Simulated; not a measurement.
# Be2F4I, PBE: a self-consistent calculation at fixed positions

Program: an electronic-structure code (development build), plane waves with its own PAW datasets. The cell is a crystal's, with a point defect. It was generated, and needn't be a real material.

## Input

Lengths are in Å, energies in eV and positions fractional. Keys for the starting density, mixing and convergence are left out.

```yaml
crystal:
  lattice:
    - [-2.898151, 5.741937, 2.809159]
    - [2.832971, -0.085576, 2.91513]
    - [2.722187, 2.770382, 0.025208]
  atoms:
    - { symbol: Be, position: [0.990149, 0.988779, 0.99614] }
    - { symbol: Be, position: [0.498591, 0.455744, 0.007587] }
    - { symbol: F, position: [0.114603, 0.345023, 0.289201] }
    - { symbol: F, position: [0.623914, 0.885043, 0.266931] }
    - { symbol: F, position: [0.37953, 0.115456, 0.746204] }
    - { symbol: F, position: [0.874912, 0.648083, 0.738473] }
    - { symbol: I, position: [0.739581, 0.201072, 0.536072] }
kpoints:
  mp_grid: { grid: [3, 5, 6], shift: [0.5, 0.5, 0.5] }
magnetization:
  spin_polarized: false
scf:
  occupations: { method: fermi_dirac }
  lower_state_search: "off"
hamiltonian:
  pseudopotentials: { kind: paw }
  xc: pbe
basis:
  ecutwfc: 420
```

## Result

- Free energy: -10923.9809 eV per cell, -1560.5687 eV per atom (its zero depends on the PAW datasets)
- Energy extrapolated to zero smearing: -10923.9321 eV per cell
- Valence electrons: 49
- k-points at the start of the run: 45
- Spin: not polarised

Electrons near each atom are the smooth valence density's integral over a sphere (radii in Å: Be 1.31, F 0.96, I 1.40). The spheres may overlap, only waves up to 11 Å⁻¹ are summed, and the values aren't ionic charges.

| Atom | Electrons |
|---|---|
| Be 1 | 1.00 |
| Be 2 | 1.02 |
| F 3 | 6.62 |
| F 4 | 6.70 |
| F 5 | 6.63 |
| F 6 | 6.68 |
| I 7 | 15.15 |

Long-wave Fourier components of the smooth valence density, as its integral over the cell times exp(-iG·r), in electrons:

| h k l | d, Å | Re | Im |
|---|---|---|---|
| 1 0 0 | 6.580 | -0.84 | 15.3 |
| 0 1 0 | 3.506 | 5.36 | -11.1 |
| 1 0 1 | 3.375 | -2.41 | -10.8 |
| 1 -1 0 | 3.372 | -9.21 | 2.55 |
| 0 1 1 | 3.356 | -2.00 | 11.1 |
| 2 0 0 | 3.290 | -8.83 | -1.34 |
| 1 1 1 | 3.238 | -9.09 | -1.46 |
| 0 0 1 | 3.199 | -12.1 | 2.62 |
| 1 1 0 | 2.875 | -11.5 | 3.11 |
| 2 0 1 | 2.839 | -11.1 | 0.05 |
| 1 -1 -1 | 2.790 | -11.0 | -1.55 |
| 2 -1 0 | 2.666 | -0.16 | -8.11 |
| 2 1 1 | 2.598 | 0.69 | -8.03 |
| 1 0 -1 | 2.549 | 1.59 | -7.61 |

This state isn't known to be the ground state.
